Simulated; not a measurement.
# La6Sb2O6, r2SCAN: a self-consistent calculation at fixed positions

Program: an electronic-structure code (development build), plane waves with its own PAW datasets. The cell is a known structure type with other elements put in, at an estimated volume. It was generated, and needn't be a real material.

## Input

Lengths are in Å, energies in eV and positions fractional. Keys for the starting density, mixing and convergence are left out.

```yaml
crystal:
  lattice:
    - [0.0, 4.027948, 0.0]
    - [6.858809, -2.013974, 0.0]
    - [-1.019664, 2.013974, -10.799285]
  atoms:
    - { symbol: La, position: [0.11969, 0.79598, 0.5566] }
    - { symbol: La, position: [0.88031, 0.20402, 0.4434] }
    - { symbol: La, position: [0.3433, 0.89338, 0.20678] }
    - { symbol: La, position: [0.6567, 0.10662, 0.79322] }
    - { symbol: La, position: [0.87231, 0.6449, 0.90028] }
    - { symbol: La, position: [0.12769, 0.3551, 0.09972] }
    - { symbol: Sb, position: [0.38102, 0.44304, 0.681] }
    - { symbol: Sb, position: [0.61898, 0.55696, 0.319] }
    - { symbol: O, position: [0.3101, 0.0292, 0.409] }
    - { symbol: O, position: [0.6899, 0.9708, 0.591] }
    - { symbol: O, position: [0.3346, 0.6872, 0.018] }
    - { symbol: O, position: [0.6654, 0.3128, 0.982] }
    - { symbol: O, position: [0.935, 0.069, 0.199] }
    - { symbol: O, position: [0.065, 0.931, 0.801] }
kpoints:
  mp_grid: { grid: [5, 3, 2], shift: [0.0, 0.0, 0.0] }
magnetization:
  spin_polarized: false
scf:
  occupations: { method: fermi_dirac }
  lower_state_search: "off"
hamiltonian:
  pseudopotentials: { kind: paw }
  xc: r2scan
basis:
  ecutwfc: 500
```

## Result

- Free energy: -54025.1738 eV per cell, -3858.9410 eV per atom (its zero depends on the PAW datasets)
- Energy extrapolated to zero smearing: -54025.1706 eV per cell
- Valence electrons: 132
- k-points at the start of the run: 16
- Spin: not polarised

Electrons near each atom are the smooth valence density's integral over a sphere (radii in Å: La 1.40, Sb 1.40, O 0.95). The spheres may overlap, only waves up to 11 Å⁻¹ are summed, and the values aren't ionic charges.

| Atom | Electrons |
|---|---|
| La 1 | 8.22 |
| La 2 | 8.22 |
| La 3 | 8.32 |
| La 4 | 8.32 |
| La 5 | 8.27 |
| La 6 | 8.27 |
| Sb 7 | 13.29 |
| Sb 8 | 13.29 |
| O 9 | 5.78 |
| O 10 | 5.78 |
| O 11 | 5.72 |
| O 12 | 5.72 |
| O 13 | 5.72 |
| O 14 | 5.72 |

Long-wave Fourier components of the smooth valence density, as its integral over the cell times exp(-iG·r), in electrons:

| h k l | d, Å | Re | Im |
|---|---|---|---|
| 0 0 1 | 10.799 | -3.81 | 0.00 |
| 0 1 0 | 6.828 | -0.07 | 0.00 |
| 0 1 -1 | 6.033 | -10.0 | 0.00 |
| 0 1 1 | 5.541 | -8.47 | 0.00 |
| 0 0 2 | 5.400 | -6.75 | 0.00 |
| 0 1 -2 | 4.444 | 0.45 | 0.00 |
| 0 1 2 | 4.054 | -3.93 | 0.00 |
| 1 0 0 | 3.821 | -5.55 | 0.00 |
| 1 -1 1 | 3.821 | -5.55 | 0.00 |
| 1 0 1 | 3.786 | 4.43 | 0.00 |
| 1 -1 0 | 3.786 | 4.43 | 0.00 |
| 0 0 3 | 3.600 | 6.57 | 0.00 |
| 1 0 -1 | 3.443 | 4.16 | 0.00 |
| 1 -1 2 | 3.443 | 4.16 | 0.00 |

This state isn't known to be the ground state.
